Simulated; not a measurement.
# PbAs2O6, PBE: a self-consistent calculation at fixed positions

Program: an electronic-structure code (development build), plane waves with its own PAW datasets. The cell is a known structure type with other elements put in, at an estimated volume. It was generated, and needn't be a real material.

## Input

Lengths are in Å, energies in eV and positions fractional. Keys for the starting density, mixing and convergence are left out.

```yaml
crystal:
  lattice:
    - [4.91472, 0.0, 0.0]
    - [-2.45736, 4.256274, 0.0]
    - [0.0, 0.0, 4.954531]
  atoms:
    - { symbol: Pb, position: [0.0, 0.0, 0.0] }
    - { symbol: As, position: [0.3333, 0.6667, 0.5] }
    - { symbol: As, position: [0.6667, 0.3333, 0.5] }
    - { symbol: O, position: [0.6243, 0.0, 0.2913] }
    - { symbol: O, position: [0.0, 0.6243, 0.2913] }
    - { symbol: O, position: [0.3757, 0.3757, 0.2913] }
    - { symbol: O, position: [0.0, 0.3757, 0.7087] }
    - { symbol: O, position: [0.3757, 0.0, 0.7087] }
    - { symbol: O, position: [0.6243, 0.6243, 0.7087] }
kpoints:
  mp_grid: { grid: [4, 4, 4], shift: [0.0, 0.0, 0.0] }
magnetization:
  spin_polarized: false
scf:
  occupations: { method: fermi_dirac }
  lower_state_search: "off"
hamiltonian:
  pseudopotentials: { kind: paw }
  xc: pbe
basis:
  ecutwfc: 420
```

## Result

- Free energy: -25018.5854 eV per cell, -2779.8428 eV per atom (its zero depends on the PAW datasets)
- Energy extrapolated to zero smearing: -25018.5853 eV per cell
- Valence electrons: 80
- k-points at the start of the run: 24
- Spin: not polarised

Electrons near each atom are the smooth valence density's integral over a sphere (radii in Å: Pb 1.40, As 1.40, O 0.95). The spheres may overlap, only waves up to 11 Å⁻¹ are summed, and the values aren't ionic charges.

| Atom | Electrons |
|---|---|
| Pb 1 | 12.03 |
| As 2 | 15.95 |
| As 3 | 15.95 |
| O 4 | 5.79 |
| O 5 | 5.79 |
| O 6 | 5.79 |
| O 7 | 5.79 |
| O 8 | 5.79 |
| O 9 | 5.79 |

Long-wave Fourier components of the smooth valence density, as its integral over the cell times exp(-iG·r), in electrons:

| h k l | d, Å | Re | Im |
|---|---|---|---|
| 0 0 1 | 4.955 | -22.4 | 0.00 |
| 0 1 0 | 4.256 | -6.19 | 0.00 |
| 1 0 0 | 4.256 | -6.19 | 0.00 |
| 1 -1 0 | 4.256 | -6.20 | 0.00 |
| 1 0 1 | 3.228 | 19.2 | 0.00 |
| 1 0 -1 | 3.228 | 19.2 | 0.00 |
| 0 1 1 | 3.228 | 19.2 | 0.00 |
| 0 1 -1 | 3.228 | 19.2 | 0.00 |
| 1 -1 1 | 3.228 | 19.2 | 0.00 |
| 1 -1 -1 | 3.228 | 19.2 | 0.00 |
| 0 0 2 | 2.477 | 3.27 | 0.00 |
| 1 1 0 | 2.457 | 12.2 | 0.00 |
| 1 -2 0 | 2.457 | 12.2 | 0.00 |
| 2 -1 0 | 2.457 | 12.2 | 0.00 |

This state isn't known to be the ground state.
